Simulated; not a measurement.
# As4BRb6, PBE: a self-consistent calculation at fixed positions

Program: an electronic-structure code (development build), plane waves with its own PAW datasets. The cell is a crystal's, with a point defect. It was generated, and needn't be a real material.

## Input

Lengths are in Å, energies in eV and positions fractional. Keys for the starting density, mixing and convergence are left out.

```yaml
crystal:
  lattice:
    - [4.886525, 4.720401, -0.001094]
    - [4.873206, -4.706618, -0.008378]
    - [3.47451, -0.002051, -9.010857]
  atoms:
    - { symbol: As, position: [0.066695, 0.656476, 0.650988] }
    - { symbol: As, position: [0.357431, 0.911336, 0.859345] }
    - { symbol: As, position: [0.901733, 0.334825, 0.375836] }
    - { symbol: As, position: [0.677787, 0.08104, 0.1073] }
    - { symbol: B, position: [0.257823, 0.773819, 0.728129] }
    - { symbol: Rb, position: [0.178322, 0.875673, 0.247918] }
    - { symbol: Rb, position: [0.822042, 0.1579, 0.762019] }
    - { symbol: Rb, position: [0.363944, 0.215962, 0.512638] }
    - { symbol: Rb, position: [0.760361, 0.672958, 0.979515] }
    - { symbol: Rb, position: [0.637003, 0.744085, 0.480773] }
    - { symbol: Rb, position: [0.20311, 0.365021, 0.012535] }
kpoints:
  mp_grid: { grid: [3, 3, 2], shift: [0.0, 0.5, 0.5] }
magnetization:
  spin_polarized: false
scf:
  occupations: { method: fermi_dirac }
  lower_state_search: "off"
hamiltonian:
  pseudopotentials: { kind: paw }
  xc: pbe
basis:
  ecutwfc: 420
```

## Result

- Free energy: -39185.6228 eV per cell, -3562.3293 eV per atom (its zero depends on the PAW datasets)
- Energy extrapolated to zero smearing: -39185.4846 eV per cell
- Valence electrons: 117
- k-points at the start of the run: 9
- Spin: not polarised

Electrons near each atom are the smooth valence density's integral over a sphere (radii in Å: As 1.40, B 1.15, Rb 1.40). The spheres may overlap, only waves up to 11 Å⁻¹ are summed, and the values aren't ionic charges.

| Atom | Electrons |
|---|---|
| As 1 | 14.13 |
| As 2 | 14.08 |
| As 3 | 13.72 |
| As 4 | 13.77 |
| B 5 | 2.71 |
| Rb 6 | 7.46 |
| Rb 7 | 7.48 |
| Rb 8 | 7.46 |
| Rb 9 | 7.48 |
| Rb 10 | 7.47 |
| Rb 11 | 7.46 |

Long-wave Fourier components of the smooth valence density, as its integral over the cell times exp(-iG·r), in electrons:

| h k l | d, Å | Re | Im |
|---|---|---|---|
| 0 0 1 | 9.008 | 2.10 | 6.43 |
| 1 0 0 | 6.559 | 8.57 | 1.85 |
| 0 1 0 | 6.538 | 11.8 | 2.79 |
| 1 0 1 | 6.107 | 2.18 | 0.86 |
| 0 1 1 | 6.099 | -1.53 | 0.78 |
| 1 1 1 | 4.822 | -5.11 | 3.23 |
| 1 0 -1 | 4.749 | -27.6 | 1.85 |
| 0 1 -1 | 4.737 | 34.0 | 1.49 |
| 1 -1 0 | 4.713 | -34.8 | 1.62 |
| 1 1 0 | 4.551 | -8.93 | -2.86 |
| 0 0 2 | 4.504 | 6.11 | 1.99 |
| 1 0 2 | 4.263 | -10.9 | 5.08 |
| 0 1 2 | 4.263 | -5.59 | -6.58 |
| 1 -1 -1 | 4.179 | -8.59 | 12.5 |

This state isn't known to be the ground state.
